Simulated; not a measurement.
# Sn3Ni3Y3, RPBE +U: a self-consistent calculation at fixed positions

Program: an electronic-structure code (development build), plane waves with its own PAW datasets. The cell is a known structure type with other elements put in, then strained and with its atoms displaced. It was generated, and needn't be a real material.

## Input

Lengths are in Å, energies in eV and positions fractional. Keys for the starting density, mixing and convergence are left out.

```yaml
crystal:
  lattice:
    - [7.478371, 0.003743, 0.008584]
    - [-3.735944, 6.482898, -0.018444]
    - [0.004241, -0.008073, 3.689208]
  atoms:
    - { symbol: Sn, position: [0.271449, 0.99716, 0.511771] }
    - { symbol: Sn, position: [0.746289, 0.759682, 0.482031] }
    - { symbol: Sn, position: [0.004152, 0.28803, 0.495786] }
    - { symbol: Ni, position: [0.673956, 0.348906, 0.488167] }
    - { symbol: Ni, position: [0.337807, 0.672065, 0.47765] }
    - { symbol: "Y", position: [0.59958, 0.006288, 0.027938] }
    - { symbol: "Y", position: [0.405449, 0.412398, 0.984434] }
    - { symbol: "Y", position: [0.008413, 0.621864, 0.998315] }
    - { symbol: Ni, position: [0.996854, 0.99005, 0.021413] }
kpoints:
  mp_grid: { grid: [3, 3, 5], shift: [0.5, 0.5, 0.0] }
magnetization:
  spin_polarized: false
scf:
  occupations: { method: fermi_dirac }
  lower_state_search: "off"
hamiltonian:
  pseudopotentials: { kind: paw }
  xc: rpbe
  hubbard:
    projectors: all-electron-ortho-atomic
    sites: [{ species: Ni, l: d, u_eff: 2.98 }]
basis:
  ecutwfc: 420
```

## Result

- Free energy: -47200.1339 eV per cell, -5244.4593 eV per atom (its zero depends on the PAW datasets)
- Energy extrapolated to zero smearing: -47200.0798 eV per cell
- Valence electrons: 129
- k-points at the start of the run: 23
- Spin: not polarised

Electrons near each atom are the smooth valence density's integral over a sphere (radii in Å: Sn 1.40, Ni 1.38, Y 1.40). The spheres may overlap, only waves up to 11 Å⁻¹ are summed, and the values aren't ionic charges.

| Atom | Electrons |
|---|---|
| Sn 1 | 12.41 |
| Sn 2 | 12.43 |
| Sn 3 | 12.36 |
| Ni 4 | 17.61 |
| Ni 5 | 17.68 |
| Y 6 | 8.95 |
| Y 7 | 8.90 |
| Y 8 | 8.97 |
| Ni 9 | 17.77 |

Eigenvalues of the Hubbard occupation matrices (for one spin):

- Ni 4 3d: 0.88 0.89 0.90 0.92 0.92
- Ni 5 3d: 0.88 0.89 0.90 0.92 0.92
- Ni 9 3d: 0.84 0.87 0.92 0.92 0.96

Long-wave Fourier components of the smooth valence density, as its integral over the cell times exp(-iG·r), in electrons:

| h k l | d, Å | Re | Im |
|---|---|---|---|
| 0 1 0 | 6.485 | 3.91 | 3.97 |
| 1 0 0 | 6.481 | 4.72 | 0.50 |
| 1 -1 0 | 6.476 | 3.00 | -0.82 |
| 1 1 0 | 3.744 | 24.6 | -5.55 |
| 1 -2 0 | 3.741 | 25.1 | -8.89 |
| 2 -1 0 | 3.739 | 24.8 | 7.15 |
| 0 0 1 | 3.689 | -24.2 | -6.30 |
| 0 2 0 | 3.242 | 2.36 | 7.76 |
| 2 0 0 | 3.241 | 0.75 | 2.39 |
| 2 -2 0 | 3.238 | -0.17 | -0.74 |
| 0 1 -1 | 3.213 | 16.4 | 1.67 |
| 1 -1 1 | 3.211 | 20.9 | -1.25 |
| 1 0 -1 | 3.206 | 15.3 | -0.06 |
| 1 0 1 | 3.206 | 18.9 | -0.59 |

This state isn't known to be the ground state.
